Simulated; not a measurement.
# Ni4Ge4Se4, PBE: a self-consistent calculation at fixed positions

Program: an electronic-structure code (development build), plane waves with its own PAW datasets. The cell is a known structure type with other elements put in, then strained and with its atoms displaced. It was generated, and needn't be a real material.

## Input

Lengths are in Å, energies in eV and positions fractional. Keys for the starting density, mixing and convergence are left out.

```yaml
crystal:
  lattice:
    - [5.542578, -0.033077, -0.027721]
    - [-0.033077, 5.679366, -0.111503]
    - [-0.027721, -0.111503, 5.411761]
  atoms:
    - { symbol: Ni, position: [0.970014, 0.986612, 0.968599] }
    - { symbol: Ni, position: [0.507887, 0.007212, 0.493964] }
    - { symbol: Ni, position: [0.482593, 0.501156, 0.003398] }
    - { symbol: Ni, position: [0.030133, 0.483611, 0.522968] }
    - { symbol: Ge, position: [0.623425, 0.631977, 0.644106] }
    - { symbol: Ge, position: [0.863618, 0.342826, 0.131105] }
    - { symbol: Ge, position: [0.142414, 0.863409, 0.355078] }
    - { symbol: Ge, position: [0.384878, 0.140743, 0.85901] }
    - { symbol: Se, position: [0.383923, 0.390342, 0.370631] }
    - { symbol: Se, position: [0.100187, 0.627145, 0.881165] }
    - { symbol: Se, position: [0.885239, 0.103811, 0.641364] }
    - { symbol: Se, position: [0.610305, 0.875643, 0.097319] }
kpoints:
  mp_grid: { grid: [3, 3, 4], shift: [0.5, 0.5, 0.5] }
magnetization:
  spin_polarized: false
scf:
  occupations: { method: fermi_dirac }
  lower_state_search: "off"
hamiltonian:
  pseudopotentials: { kind: paw }
  xc: pbe
basis:
  ecutwfc: 420
```

## Result

- Free energy: -62414.4473 eV per cell, -5201.2039 eV per atom (its zero depends on the PAW datasets)
- Energy extrapolated to zero smearing: -62414.4034 eV per cell
- Valence electrons: 192
- k-points at the start of the run: 18
- Spin: not polarised

Electrons near each atom are the smooth valence density's integral over a sphere (radii in Å: Ni 1.38, Ge 1.40, Se 1.40). The spheres may overlap, only waves up to 11 Å⁻¹ are summed, and the values aren't ionic charges.

| Atom | Electrons |
|---|---|
| Ni 1 | 18.91 |
| Ni 2 | 18.35 |
| Ni 3 | 18.55 |
| Ni 4 | 18.44 |
| Ge 5 | 13.18 |
| Ge 6 | 13.10 |
| Ge 7 | 13.06 |
| Ge 8 | 13.28 |
| Se 9 | 15.54 |
| Se 10 | 15.61 |
| Se 11 | 15.75 |
| Se 12 | 15.48 |

Long-wave Fourier components of the smooth valence density, as its integral over the cell times exp(-iG·r), in electrons:

| h k l | d, Å | Re | Im |
|---|---|---|---|
| 0 1 0 | 5.676 | 1.26 | 0.16 |
| 1 0 0 | 5.542 | -2.09 | -0.21 |
| 0 0 1 | 5.408 | 4.07 | 7.24 |
| 0 1 -1 | 3.997 | 2.07 | 3.32 |
| 1 -1 0 | 3.989 | 0.38 | 11.1 |
| 1 1 0 | 3.941 | 2.35 | 12.6 |
| 1 0 -1 | 3.891 | 4.36 | -2.66 |
| 1 0 1 | 3.851 | -3.81 | 15.4 |
| 0 1 1 | 3.839 | 0.21 | 8.36 |
| 1 -1 1 | 3.243 | 24.5 | 4.19 |
| 1 1 -1 | 3.240 | 28.4 | 6.72 |
| 1 -1 -1 | 3.179 | 26.0 | -4.61 |
| 1 1 1 | 3.133 | 23.7 | -1.23 |
| 0 2 0 | 2.838 | 49.5 | 3.10 |

This state isn't known to be the ground state.
